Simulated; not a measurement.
# YIn3CaAu2Ge2, r2SCAN: a self-consistent calculation at fixed positions

Program: an electronic-structure code (development build), plane waves with its own PAW datasets. The cell is a stack of two films. It was generated, and needn't be a real material.

## Input

Lengths are in Å, energies in eV and positions fractional. Keys for the starting density, mixing and convergence are left out.

```yaml
crystal:
  lattice:
    - [4.464978, -0.101043, -0.062043]
    - [0.101043, -4.491192, -0.159626]
    - [-0.146574, 0.377111, 10.696363]
  atoms:
    - { symbol: "Y", position: [0.2419, 0.464852, 0.124207] }
    - { symbol: In, position: [0.721643, 0.995715, 0.113749] }
    - { symbol: In, position: [0.757913, 0.447325, 0.333969] }
    - { symbol: In, position: [0.255261, 0.006119, 0.325214] }
    - { symbol: Ca, position: [0.203762, 0.338017, 0.787974] }
    - { symbol: Au, position: [0.200324, 0.856113, 0.570316] }
    - { symbol: Au, position: [0.636652, 0.411792, 0.560141] }
    - { symbol: Ge, position: [0.694032, 0.846899, 0.892998] }
    - { symbol: Ge, position: [0.708746, 0.837152, 0.677224] }
kpoints:
  mp_grid: { grid: [4, 4, 2], shift: [0.0, 0.5, 0.0] }
magnetization:
  spin_polarized: false
scf:
  occupations: { method: fermi_dirac, width: 0.0198 }
  lower_state_search: "off"
hamiltonian:
  pseudopotentials: { kind: paw }
  xc: r2scan
basis:
  ecutwfc: 500
```

## Result

- Free energy: -57450.3456 eV per cell, -6383.3717 eV per atom (its zero depends on the PAW datasets)
- Energy extrapolated to zero smearing: -57450.3404 eV per cell
- Valence electrons: 126
- k-points at the start of the run: 16
- Spin: not polarised

Electrons near each atom are the smooth valence density's integral over a sphere (radii in Å: Y 1.40, In 1.40, Ca 1.40, Au 1.40, Ge 1.40). The spheres may overlap, only waves up to 11 Å⁻¹ are summed, and the values aren't ionic charges.

| Atom | Electrons |
|---|---|
| Y 1 | 8.88 |
| In 2 | 11.68 |
| In 3 | 11.59 |
| In 4 | 11.53 |
| Ca 5 | 8.35 |
| Au 6 | 17.98 |
| Au 7 | 18.07 |
| Ge 8 | 13.06 |
| Ge 9 | 13.46 |

Long-wave Fourier components of the smooth valence density, as its integral over the cell times exp(-iG·r), in electrons:

| h k l | d, Å | Re | Im |
|---|---|---|---|
| 0 0 1 | 10.674 | -21.9 | 7.21 |
| 0 0 2 | 5.337 | 0.32 | -18.6 |
| 0 1 0 | 4.479 | 8.58 | 12.3 |
| 1 0 0 | 4.460 | -11.3 | 14.5 |
| 0 1 -1 | 4.237 | 22.4 | -3.76 |
| 1 0 -1 | 4.153 | 9.52 | 9.96 |
| 1 0 1 | 4.079 | -4.84 | 2.00 |
| 0 1 1 | 4.031 | -7.02 | 2.32 |
| 0 0 3 | 3.558 | 0.75 | 17.4 |
| 0 1 -2 | 3.555 | -7.81 | 5.62 |
| 1 0 -2 | 3.466 | -4.72 | -0.82 |
| 1 0 2 | 3.381 | -4.56 | 6.01 |
| 0 1 2 | 3.319 | 3.84 | 2.91 |
| 1 1 0 | 3.232 | -2.88 | -3.64 |

This state isn't known to be the ground state.
